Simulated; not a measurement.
# Ba2H2Cl2, PBE: a self-consistent calculation at fixed positions

Program: an electronic-structure code (development build), plane waves with its own PAW datasets. The cell is strained, with displaced atoms. It was generated, and needn't be a real material.

## Input

Lengths are in Å, energies in eV and positions fractional. Keys for the starting density, mixing and convergence are left out.

```yaml
crystal:
  lattice:
    - [4.618617, -0.043953, -0.083755]
    - [-0.043953, 4.421723, -0.064851]
    - [-0.136843, -0.105957, 7.055938]
  atoms:
    - { symbol: Ba, position: [0.971423, 0.490389, 0.215518] }
    - { symbol: Ba, position: [0.487043, 0.986546, 0.80474] }
    - { symbol: H, position: [0.002214, 0.995612, 0.990207] }
    - { symbol: H, position: [0.531315, 0.496548, 0.983177] }
    - { symbol: Cl, position: [0.988032, 0.505003, 0.643505] }
    - { symbol: Cl, position: [0.512208, 0.021539, 0.330015] }
kpoints:
  mp_grid: { grid: [4, 4, 3], shift: [0.5, 0.5, 0.0] }
magnetization:
  spin_polarized: false
scf:
  occupations: { method: cold, width: 0.1404 }
  lower_state_search: "off"
hamiltonian:
  pseudopotentials: { kind: paw }
  xc: pbe
basis:
  ecutwfc: 420
```

## Result

- Free energy: -14099.2338 eV per cell, -2349.8723 eV per atom (its zero depends on the PAW datasets)
- Energy extrapolated to zero smearing: -14099.2338 eV per cell
- Valence electrons: 36
- k-points at the start of the run: 24
- Spin: not polarised

Electrons near each atom are the smooth valence density's integral over a sphere (radii in Å: Ba 1.40, H 0.66, Cl 1.28). The spheres may overlap, only waves up to 11 Å⁻¹ are summed, and the values aren't ionic charges.

| Atom | Electrons |
|---|---|
| Ba 1 | 7.34 |
| Ba 2 | 7.34 |
| H 3 | 0.64 |
| H 4 | 0.65 |
| Cl 5 | 6.23 |
| Cl 6 | 6.22 |

Long-wave Fourier components of the smooth valence density, as its integral over the cell times exp(-iG·r), in electrons:

| h k l | d, Å | Re | Im |
|---|---|---|---|
| 0 0 1 | 7.050 | -0.45 | -0.66 |
| 1 0 0 | 4.615 | -0.04 | 1.60 |
| 0 1 0 | 4.420 | -0.07 | -0.40 |
| 1 0 -1 | 3.930 | -2.59 | 1.61 |
| 0 1 -1 | 3.797 | 2.62 | -1.33 |
| 1 0 1 | 3.796 | 0.01 | -1.78 |
| 0 1 1 | 3.695 | -0.08 | 1.80 |
| 0 0 2 | 3.525 | -8.90 | 0.69 |
| 1 -1 0 | 3.225 | -13.8 | -1.32 |
| 1 1 0 | 3.160 | -13.2 | -1.00 |
| 1 -1 -1 | 2.938 | 3.89 | -0.54 |
| 1 1 -1 | 2.936 | 3.11 | -1.21 |
| 1 -1 1 | 2.928 | 3.36 | 0.59 |
| 1 0 -2 | 2.854 | 0.29 | 8.96 |

This state isn't known to be the ground state.
